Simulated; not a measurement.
# ZrRu, r2SCAN: a self-consistent calculation at fixed positions

Program: an electronic-structure code (development build), plane waves with its own PAW datasets. The cell is a known structure type with other elements put in, then strained and with its atoms displaced. It was generated, and needn't be a real material.

## Input

Lengths are in Å, energies in eV and positions fractional. Keys for the starting density, mixing and convergence are left out.

```yaml
crystal:
  lattice:
    - [3.148246, -0.011131, -0.046005]
    - [-0.011131, 3.14811, -0.00243]
    - [-0.046005, -0.00243, 3.289839]
  atoms:
    - { symbol: Zr, position: [0.513739, 0.493499, 0.498329] }
    - { symbol: Ru, position: [0.96572, 0.97253, 0.000444] }
kpoints:
  mp_grid: { grid: [6, 6, 6], shift: [0.0, 0.5, 0.0] }
magnetization:
  spin_polarized: false
scf:
  occupations: { method: fermi_dirac }
  lower_state_search: "off"
hamiltonian:
  pseudopotentials: { kind: paw }
  xc: r2scan
basis:
  ecutwfc: 500
```

## Result

- Free energy: -10086.9448 eV per cell, -5043.4724 eV per atom (its zero depends on the PAW datasets)
- Energy extrapolated to zero smearing: -10086.9301 eV per cell
- Valence electrons: 28
- k-points at the start of the run: 108
- Spin: not polarised

Electrons near each atom are the smooth valence density's integral over a sphere (radii in Å: Zr 1.40, Ru 1.40). The spheres may overlap, only waves up to 11 Å⁻¹ are summed, and the values aren't ionic charges.

| Atom | Electrons |
|---|---|
| Zr 1 | 10.32 |
| Ru 2 | 15.41 |

Long-wave Fourier components of the smooth valence density, as the integral over the cell of the density times exp(-iG·r), in electrons:

| h k l | d, Å | Re | Im |
|---|---|---|---|
| 0 0 1 | 3.289 | 3.96 | -0.10 |
| 0 1 0 | 3.148 | 3.71 | 1.49 |
| 1 0 0 | 3.147 | 3.66 | 2.74 |
| 1 0 -1 | 2.307 | 11.1 | 1.16 |
| 0 1 -1 | 2.276 | 10.9 | 1.34 |
| 0 1 1 | 2.272 | 10.8 | 1.39 |
| 1 0 1 | 2.242 | 10.6 | 1.16 |
| 1 -1 0 | 2.234 | 10.7 | -0.19 |
| 1 1 0 | 2.218 | 10.0 | 2.40 |
| 1 -1 -1 | 1.864 | 2.32 | 0.60 |
| 1 1 -1 | 1.857 | 1.92 | 2.04 |
| 1 -1 1 | 1.832 | 2.25 | 0.49 |
| 1 1 1 | 1.821 | 1.87 | 1.88 |
| 0 0 2 | 1.644 | 5.78 | 0.02 |

This state isn't known to be the ground state.
